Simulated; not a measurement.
# GaRuZnAgF3, revPBE: a self-consistent calculation at fixed positions

Program: an electronic-structure code (development build), plane waves with its own PAW datasets. The cell is a stack of two films. It was generated, and needn't be a real material.

## Input

Lengths are in Å, energies in eV and positions fractional. Keys for the starting density, mixing and convergence are left out.

```yaml
crystal:
  lattice:
    - [3.447308, 0.019313, 0.019502]
    - [-0.019313, -3.506231, 0.020037]
    - [0.044392, -0.04561, 7.927933]
  atoms:
    - { symbol: Ga, position: [0.008269, 0.81389, 0.215034] }
    - { symbol: Ru, position: [0.490345, 0.301977, 0.072024] }
    - { symbol: Zn, position: [0.241581, 0.33724, 0.482283] }
    - { symbol: Ag, position: [0.751517, 0.826658, 0.79293] }
    - { symbol: F, position: [0.219949, 0.318913, 0.785354] }
    - { symbol: F, position: [0.241055, 0.83236, 0.473701] }
    - { symbol: F, position: [0.739444, 0.340694, 0.476968] }
kpoints:
  mp_grid: { grid: [5, 5, 3], shift: [0.5, 0.5, 0.5] }
magnetization:
  spin_polarized: false
scf:
  occupations: { method: fermi_dirac }
  lower_state_search: "off"
hamiltonian:
  pseudopotentials: { kind: paw }
  xc: revpbe
basis:
  ecutwfc: 420
```

## Result

- Free energy: -23015.1280 eV per cell, -3287.8754 eV per atom (its zero depends on the PAW datasets)
- Energy extrapolated to zero smearing: -23015.0651 eV per cell
- Valence electrons: 81
- k-points at the start of the run: 38
- Spin: not polarised

Electrons near each atom are the smooth valence density's integral over a sphere (radii in Å: Ga 1.40, Ru 1.40, Zn 1.40, Ag 1.40, F 0.96). The spheres may overlap, only waves up to 11 Å⁻¹ are summed, and the values aren't ionic charges.

| Atom | Electrons |
|---|---|
| Ga 1 | 11.91 |
| Ru 2 | 14.82 |
| Zn 3 | 13.70 |
| Ag 4 | 17.89 |
| F 5 | 6.66 |
| F 6 | 6.90 |
| F 7 | 6.92 |

Long-wave Fourier components of the smooth valence density, as its integral over the cell times exp(-iG·r), in electrons:

| h k l | d, Å | Re | Im |
|---|---|---|---|
| 0 0 1 | 7.927 | -2.24 | 2.05 |
| 0 0 2 | 3.964 | 0.54 | 2.26 |
| 0 1 0 | 3.506 | -0.66 | -1.90 |
| 1 0 0 | 3.447 | 0.47 | -1.95 |
| 0 1 1 | 3.220 | 0.81 | 4.51 |
| 0 1 -1 | 3.193 | 6.71 | 0.55 |
| 1 0 1 | 3.174 | -16.3 | 6.74 |
| 1 0 -1 | 3.148 | 2.01 | 13.6 |
| 0 0 3 | 2.642 | -31.5 | -20.7 |
| 0 1 2 | 2.641 | -16.5 | -21.2 |
| 1 0 2 | 2.616 | -15.7 | -9.09 |
| 0 1 -2 | 2.611 | -6.45 | -24.3 |
| 1 0 -2 | 2.587 | -10.7 | -16.0 |
| 1 -1 0 | 2.472 | 17.5 | -8.29 |

This state isn't known to be the ground state.
